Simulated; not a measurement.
# ZrNi5, r2SCAN: a self-consistent calculation at fixed positions

Program: an electronic-structure code (development build), plane waves with its own PAW datasets. The cell is strained, with displaced atoms. It was generated, and needn't be a real material.

## Input

Lengths are in Å, energies in eV and positions fractional. Keys for the starting density, mixing and convergence are left out.

```yaml
crystal:
  lattice:
    - [-0.062035, 3.294747, 3.198861]
    - [3.315612, -0.080662, 3.217487]
    - [3.270576, 3.268338, -0.035626]
  atoms:
    - { symbol: Zr, position: [0.987654, 0.998863, 0.993714] }
    - { symbol: Ni, position: [0.211671, 0.240562, 0.228815] }
    - { symbol: Ni, position: [0.632104, 0.647434, 0.600796] }
    - { symbol: Ni, position: [0.088979, 0.65601, 0.647492] }
    - { symbol: Ni, position: [0.608111, 0.609051, 0.083101] }
    - { symbol: Ni, position: [0.601033, 0.108449, 0.658031] }
kpoints:
  mp_grid: { grid: [5, 5, 5], shift: [0.0, 0.5, 0.5] }
magnetization:
  spin_polarized: false
scf:
  occupations: { method: fermi_dirac }
  lower_state_search: "off"
hamiltonian:
  pseudopotentials: { kind: paw }
  xc: r2scan
basis:
  ecutwfc: 500
```

## Result

- Free energy: -33422.0618 eV per cell, -5570.3436 eV per atom (its zero depends on the PAW datasets)
- Energy extrapolated to zero smearing: -33421.9491 eV per cell
- Valence electrons: 102
- k-points at the start of the run: 63
- Spin: not polarised

Electrons near each atom are the smooth valence density's integral over a sphere (radii in Å: Zr 1.40, Ni 1.38). The spheres may overlap, only waves up to 11 Å⁻¹ are summed, and the values aren't ionic charges.

| Atom | Electrons |
|---|---|
| Zr 1 | 10.27 |
| Ni 2 | 17.69 |
| Ni 3 | 18.35 |
| Ni 4 | 18.36 |
| Ni 5 | 18.42 |
| Ni 6 | 18.31 |

Long-wave Fourier components of the smooth valence density, as its integral over the cell times exp(-iG·r), in electrons:

| h k l | d, Å | Re | Im |
|---|---|---|---|
| 0 1 0 | 3.853 | -8.92 | 9.62 |
| 1 0 0 | 3.824 | -10.1 | 7.46 |
| 0 0 1 | 3.786 | -6.80 | 11.4 |
| 1 1 1 | 3.731 | -14.4 | -9.89 |
| 0 1 1 | 3.323 | -15.6 | -2.64 |
| 1 0 1 | 3.320 | -12.4 | -5.38 |
| 1 1 0 | 3.226 | -10.9 | -3.56 |
| 1 -1 0 | 2.388 | 17.1 | -1.77 |
| 0 1 -1 | 2.333 | 16.1 | -6.74 |
| 1 0 -1 | 2.321 | 15.7 | 0.86 |
| 1 1 2 | 2.312 | 16.4 | -7.04 |
| 1 2 1 | 2.308 | 12.2 | 9.14 |
| 2 1 1 | 2.295 | 11.0 | 16.3 |
| 1 -1 1 | 2.023 | 22.0 | -23.2 |

This state isn't known to be the ground state.
